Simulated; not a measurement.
# Ni4Sb2Te4, r2SCAN: a self-consistent calculation at fixed positions

Program: an electronic-structure code (development build), plane waves with its own PAW datasets. The cell is strained, with displaced atoms. It was generated, and needn't be a real material.

## Input

Lengths are in Å, energies in eV and positions fractional. Keys for the starting density, mixing and convergence are left out.

```yaml
crystal:
  lattice:
    - [1.879859, 3.420766, -0.006285]
    - [-1.960136, 3.467113, 0.014112]
    - [-0.081827, 0.018129, 14.890972]
  atoms:
    - { symbol: Ni, position: [0.067426, 0.999488, 0.174999] }
    - { symbol: Ni, position: [0.037484, 0.000265, 0.672755] }
    - { symbol: Ni, position: [0.988899, 0.946908, 0.320247] }
    - { symbol: Ni, position: [0.009404, 0.987167, 0.839166] }
    - { symbol: Sb, position: [0.308098, 0.310461, 0.249737] }
    - { symbol: Sb, position: [0.681971, 0.644258, 0.735616] }
    - { symbol: Te, position: [0.401685, 0.324819, 0.583741] }
    - { symbol: Te, position: [0.68519, 0.636264, 0.095297] }
    - { symbol: Te, position: [0.316647, 0.35071, 0.913219] }
    - { symbol: Te, position: [0.682072, 0.621241, 0.421694] }
kpoints:
  mp_grid: { grid: [5, 5, 2], shift: [0.5, 0.0, 0.0] }
magnetization:
  spin_polarized: false
scf:
  occupations: { method: fermi_dirac }
  lower_state_search: "off"
hamiltonian:
  pseudopotentials: { kind: paw }
  xc: r2scan
basis:
  ecutwfc: 500
```

## Result

- Free energy: -64359.2670 eV per cell, -6435.9267 eV per atom (its zero depends on the PAW datasets)
- Energy extrapolated to zero smearing: -64359.1885 eV per cell
- Valence electrons: 166
- k-points at the start of the run: 26
- Spin: not polarised

Electrons near each atom are the smooth valence density's integral over a sphere (radii in Å: Ni 1.38, Sb 1.40, Te 1.40). The spheres may overlap, only waves up to 11 Å⁻¹ are summed, and the values aren't ionic charges.

| Atom | Electrons |
|---|---|
| Ni 1 | 18.41 |
| Ni 2 | 18.21 |
| Ni 3 | 18.07 |
| Ni 4 | 17.90 |
| Sb 5 | 13.46 |
| Sb 6 | 13.32 |
| Te 7 | 14.16 |
| Te 8 | 14.20 |
| Te 9 | 14.18 |
| Te 10 | 14.09 |

Long-wave Fourier components of the smooth valence density, as its integral over the cell times exp(-iG·r), in electrons:

| h k l | d, Å | Re | Im |
|---|---|---|---|
| 0 0 1 | 14.890 | -0.67 | -1.43 |
| 0 0 2 | 7.445 | -37.7 | -2.93 |
| 0 0 3 | 4.963 | -1.94 | 7.15 |
| 0 0 4 | 3.723 | -26.3 | 7.75 |
| 1 1 0 | 3.443 | 28.8 | -5.29 |
| 0 1 0 | 3.388 | 22.3 | 1.94 |
| 1 1 1 | 3.356 | -3.80 | 1.45 |
| 1 1 -1 | 3.353 | -0.07 | -7.05 |
| 1 0 0 | 3.320 | 27.5 | -5.91 |
| 0 1 1 | 3.311 | 5.36 | -1.83 |
| 0 1 -1 | 3.296 | -1.41 | -0.31 |
| 1 0 -1 | 3.246 | 6.07 | -3.35 |
| 1 0 1 | 3.235 | 4.31 | -8.61 |
| 1 1 2 | 3.128 | -37.6 | 3.78 |

This state isn't known to be the ground state.
